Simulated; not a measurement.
# SeH, B3LYP5: a self-consistent calculation at fixed positions

Program: an electronic-structure code (development build), plane waves with its own PAW datasets. The system is an isolated atom, molecule or cluster in a periodic box.

## Input

Lengths are in Å, energies in eV and positions fractional. Keys for the starting density, mixing and convergence are left out.

```yaml
crystal:
  lattice:
    - [9.521778, 0.0, 0.0]
    - [0.0, 8.896306, 0.0]
    - [0.0, 0.0, 9.679423]
  atoms:
    - { symbol: Se, position: [0.432503226, 0.518462198, 0.456866369], spin: 1.0 }
    - { symbol: H, position: [0.567496774, 0.481537802, 0.543133631] }
kpoints:
  mp_grid: { grid: [1, 1, 1], shift: [0, 0, 0] }
magnetization:
  spin_polarized: true
scf:
  occupations: { method: fermi_dirac }
hamiltonian:
  pseudopotentials: { kind: paw }
  xc: b3lyp5
basis:
  ecutwfc: 420
```

## Result

- Free energy: -5490.2320 eV per cell, -2745.1160 eV per atom (its zero depends on the PAW datasets)
- Energy extrapolated to zero smearing: -5490.2319 eV per cell
- Valence electrons: 17
- k-points at the start of the run: 1
- Spin: collinear
- Total spin moment of the cell: about 1.0 μB

Electrons near each atom are the smooth valence density's integral over a sphere (radii in Å: Se 1.40, H 0.66). The spheres may overlap, only waves up to 11 Å⁻¹ are summed, and the values aren't ionic charges. The spin moments are the program's own, from other spheres that don't overlap.

| Atom | Electrons | Spin moment, μB |
|---|---|---|
| Se 1 | 14.77 | 0.12 |
| H 2 | 0.63 | -0.01 |

Long-wave Fourier components of the smooth valence density, as its integral over the cell times exp(-iG·r), in electrons:

| h k l | d, Å | Re | Im |
|---|---|---|---|
| 0 0 1 | 9.679 | -15.6 | -3.85 |
| 1 0 0 | 9.522 | -14.8 | -5.93 |
| 0 1 0 | 8.896 | -16.0 | 1.66 |
| 1 0 1 | 6.788 | 12.0 | 8.86 |
| 1 0 -1 | 6.788 | 15.2 | 2.08 |
| 0 1 1 | 6.550 | 15.2 | 2.12 |
| 0 1 -1 | 6.550 | 14.3 | -5.16 |
| 1 1 0 | 6.500 | 14.7 | 4.16 |
| 1 -1 0 | 6.500 | 13.2 | 7.05 |
| 1 1 1 | 5.396 | -12.4 | -7.23 |
| 1 1 -1 | 5.396 | -14.6 | -0.48 |
| 1 -1 1 | 5.396 | -10.2 | -9.56 |
| 1 -1 -1 | 5.396 | -14.2 | -3.47 |
| 0 0 2 | 4.840 | 12.1 | 6.49 |

This state isn't known to be the ground state.
